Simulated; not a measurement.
# Se8Be2K2Pb, r2SCAN: a self-consistent calculation at fixed positions

Program: an electronic-structure code (development build), plane waves with its own PAW datasets. The cell is a crystal's, with a point defect. It was generated, and needn't be a real material.

## Input

Lengths are in Å, energies in eV and positions fractional. Keys for the starting density, mixing and convergence are left out.

```yaml
crystal:
  lattice:
    - [6.712397, 0.017234, -0.165018]
    - [-3.341273, 5.431762, 0.124297]
    - [-3.557937, 1.865283, 8.134089]
  atoms:
    - { symbol: Se, position: [0.409916, 0.603117, 0.231517] }
    - { symbol: Be, position: [0.594881, 0.409257, 0.782848] }
    - { symbol: K, position: [0.213887, 0.795633, 0.625852] }
    - { symbol: K, position: [0.795442, 0.199103, 0.375352] }
    - { symbol: Se, position: [0.327282, 0.653977, 0.999428] }
    - { symbol: Se, position: [0.67009, 0.341404, 0.006685] }
    - { symbol: Pb, position: [0.989635, 0.998661, 0.002567] }
    - { symbol: Be, position: [0.271197, 0.723501, 0.28693] }
    - { symbol: Se, position: [0.281371, 0.257531, 0.299713] }
    - { symbol: Se, position: [0.743464, 0.733504, 0.289128] }
    - { symbol: Se, position: [0.715903, 0.290181, 0.707489] }
    - { symbol: Se, position: [0.268796, 0.291445, 0.696376] }
    - { symbol: Se, position: [0.719941, 0.737574, 0.712133] }
kpoints:
  mp_grid: { grid: [3, 4, 3], shift: [0.5, 0.5, 0.5] }
magnetization:
  spin_polarized: false
scf:
  occupations: { method: fermi_dirac }
hamiltonian:
  pseudopotentials: { kind: paw }
  xc: r2scan
total_charge: 2
basis:
  ecutwfc: 500
```

## Result

- Free energy: -59017.9299 eV per cell, -4539.8408 eV per atom (its zero depends on the PAW datasets)
- Energy extrapolated to zero smearing: -59017.7554 eV per cell
- Valence electrons: 162
- k-points at the start of the run: 18
- Spin: not polarised

Electrons near each atom are the smooth valence density's integral over a sphere (radii in Å: Se 1.40, Be 1.31, K 1.40, Pb 1.40). The spheres may overlap, only waves up to 11 Å⁻¹ are summed, and the values aren't ionic charges.

| Atom | Electrons |
|---|---|
| Se 1 | 18.06 |
| Be 2 | 5.38 |
| K 3 | 7.86 |
| K 4 | 7.86 |
| Se 5 | 15.71 |
| Se 6 | 15.00 |
| Pb 7 | 11.74 |
| Be 8 | 2.15 |
| Se 9 | 15.94 |
| Se 10 | 15.89 |
| Se 11 | 15.01 |
| Se 12 | 15.01 |
| Se 13 | 15.04 |

Long-wave Fourier components of the smooth valence density, as its integral over the cell times exp(-iG·r), in electrons:

| h k l | d, Å | Re | Im |
|---|---|---|---|
| 0 0 1 | 8.029 | 12.1 | -0.98 |
| 1 -1 -1 | 5.605 | -24.2 | 18.6 |
| 1 0 0 | 5.526 | -22.2 | 6.54 |
| 0 1 0 | 5.289 | -22.8 | -4.61 |
| 1 0 -1 | 5.241 | 8.16 | -7.80 |
| 1 -1 0 | 5.049 | 32.4 | 7.42 |
| 0 1 1 | 4.987 | 6.10 | 10.1 |
| 1 -1 -2 | 4.246 | -35.3 | -10.6 |
| 1 0 1 | 4.078 | -14.3 | 4.87 |
| 0 0 2 | 4.015 | -32.8 | -10.2 |
| 0 1 -1 | 4.006 | -17.2 | 1.75 |
| 1 0 -2 | 3.751 | 22.8 | -9.68 |
| 0 1 2 | 3.635 | 18.5 | 5.61 |
| 1 -1 1 | 3.589 | 10.4 | -11.3 |

This state isn't known to be the ground state.
